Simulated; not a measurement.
# Pt6Mo2, a composed functional: a self-consistent calculation at fixed positions

Program: an electronic-structure code (development build), plane waves with its own PAW datasets. The cell is a known structure type with other elements put in, then strained and with its atoms displaced. It was generated, and needn't be a real material.

## Input

Lengths are in Å, energies in eV and positions fractional. Keys for the starting density, mixing and convergence are left out.

```yaml
crystal:
  lattice:
    - [5.659282, -0.000379, -0.005618]
    - [-0.000312, 4.653637, 0.000648]
    - [-0.004944, 0.000693, 4.971291]
  atoms:
    - { symbol: Pt, position: [0.983002, 0.475307, 0.254171] }
    - { symbol: Pt, position: [0.454291, 0.978997, 0.676518] }
    - { symbol: Pt, position: [0.315207, 0.988068, 0.165291] }
    - { symbol: Pt, position: [0.712417, 0.027173, 0.179599] }
    - { symbol: Pt, position: [0.727571, 0.492452, 0.861448] }
    - { symbol: Pt, position: [0.283466, 0.458161, 0.849237] }
    - { symbol: Mo, position: [0.996559, 0.983151, 0.588745] }
    - { symbol: Mo, position: [0.519218, 0.461886, 0.405842] }
kpoints:
  mp_grid: { grid: [3, 4, 4], shift: [0.5, 0.0, 0.0] }
magnetization:
  spin_polarized: false
scf:
  occupations: { method: fermi_dirac }
  lower_state_search: "off"
hamiltonian:
  pseudopotentials: { kind: paw }
  xc: { exchange: pbe, correlation: pbe }
basis:
  ecutwfc: 420
```

## Result

- Free energy: -85047.4962 eV per cell, -10630.9370 eV per atom (its zero depends on the PAW datasets)
- Energy extrapolated to zero smearing: -85047.3620 eV per cell
- Valence electrons: 136
- k-points at the start of the run: 26
- Spin: not polarised

Electrons near each atom are the smooth valence density's integral over a sphere (radii in Å: Pt 1.40, Mo 1.40). The spheres may overlap, only waves up to 11 Å⁻¹ are summed, and the values aren't ionic charges.

| Atom | Electrons |
|---|---|
| Pt 1 | 17.14 |
| Pt 2 | 17.29 |
| Pt 3 | 17.38 |
| Pt 4 | 17.43 |
| Pt 5 | 17.22 |
| Pt 6 | 17.21 |
| Mo 7 | 12.35 |
| Mo 8 | 12.72 |

Long-wave Fourier components of the smooth valence density, as its integral over the cell times exp(-iG·r), in electrons:

| h k l | d, Å | Re | Im |
|---|---|---|---|
| 1 0 0 | 5.659 | -14.5 | -0.06 |
| 0 0 1 | 4.971 | 6.51 | -4.66 |
| 0 1 0 | 4.654 | 0.46 | -7.54 |
| 1 0 -1 | 3.739 | -8.44 | 10.9 |
| 1 0 1 | 3.731 | 5.08 | -9.49 |
| 1 -1 0 | 3.595 | -11.4 | -6.22 |
| 1 1 0 | 3.594 | -8.88 | -5.26 |
| 0 1 1 | 3.398 | -11.7 | -10.3 |
| 0 1 -1 | 3.397 | -5.67 | 5.68 |
| 1 -1 -1 | 2.915 | -9.84 | -12.3 |
| 1 1 -1 | 2.914 | -10.3 | -6.59 |
| 1 1 1 | 2.911 | -7.45 | 5.37 |
| 1 -1 1 | 2.911 | -5.95 | 15.5 |
| 2 0 0 | 2.830 | -2.60 | 10.5 |

This state isn't known to be the ground state.
